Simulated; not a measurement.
# Sr2N4C2, HSE06: a self-consistent calculation at fixed positions

Program: an electronic-structure code (development build), plane waves with its own PAW datasets. The cell is strained, with displaced atoms. It was generated, and needn't be a real material.

## Input

Lengths are in Å, energies in eV and positions fractional. Keys for the starting density, mixing and convergence are left out.

```yaml
crystal:
  lattice:
    - [6.041884, 3.459756, 0.000153]
    - [-2.007724, 3.448952, -0.01553]
    - [-2.000957, 1.130946, 5.043095]
  atoms:
    - { symbol: Sr, position: [0.2452, 0.245647, 0.503584] }
    - { symbol: Sr, position: [0.752391, 0.745278, 0.501632] }
    - { symbol: "N", position: [0.041136, 0.882307, 0.245666] }
    - { symbol: "N", position: [0.537108, 0.383313, 0.237825] }
    - { symbol: "N", position: [0.466791, 0.616863, 0.742397] }
    - { symbol: "N", position: [0.95491, 0.119612, 0.756515] }
    - { symbol: C, position: [0.995493, 0.011336, 0.991353] }
    - { symbol: C, position: [0.496618, 0.502417, 0.995725] }
kpoints:
  mp_grid: { grid: [2, 3, 2], shift: [0, 0, 0] }
magnetization:
  spin_polarized: false
scf:
  occupations: { method: gaussian, width: 0.1382 }
hamiltonian:
  pseudopotentials: { kind: paw }
  xc: hse06
basis:
  ecutwfc: 420
```

## Result

The hybrid ran on the mesh above. Its free energy and density were then corrected to a 3×5×4 mesh, by adding the change that a PBE run showed between the two meshes.

- Free energy: -9137.4155 eV per cell, -1142.1769 eV per atom (its zero depends on the PAW datasets)
- Valence electrons: 48
- k-points at the start of the run: 8
- Spin: not polarised

Electrons near each atom are the smooth valence density's integral over a sphere (radii in Å: Sr 1.40, N 1.02, C 1.06). The spheres may overlap, only waves up to 11 Å⁻¹ are summed, and the values aren't ionic charges.

| Atom | Electrons |
|---|---|
| Sr 1 | 8.03 |
| Sr 2 | 8.03 |
| N 3 | 5.25 |
| N 4 | 5.35 |
| N 5 | 5.25 |
| N 6 | 5.45 |
| C 7 | 5.21 |
| C 8 | 5.08 |

Long-wave Fourier components of the smooth valence density, as the integral over the cell of the density times exp(-iG·r), in electrons:

| h k l | d, Å | Re | Im |
|---|---|---|---|
| 1 0 0 | 6.785 | 0.23 | 0.24 |
| 0 0 1 | 5.051 | -7.85 | 0.45 |
| 1 0 -1 | 4.571 | 0.23 | 0.22 |
| 0 1 0 | 3.721 | -0.07 | -0.17 |
| 0 1 1 | 3.702 | 0.30 | -0.50 |
| 1 0 1 | 3.676 | -0.46 | 0.11 |
| 2 0 0 | 3.393 | 7.76 | 0.08 |
| 1 -1 -1 | 3.380 | 7.19 | -0.13 |
| 1 1 0 | 3.370 | 7.74 | -0.52 |
| 1 -1 0 | 3.165 | 22.5 | 0.12 |
| 2 0 -1 | 3.163 | 21.5 | 0.18 |
| 1 1 1 | 3.133 | 21.4 | 0.48 |
| 2 -1 -1 | 2.622 | -0.13 | 0.77 |
| 2 1 0 | 2.606 | -0.19 | 0.15 |

This state isn't known to be the ground state.
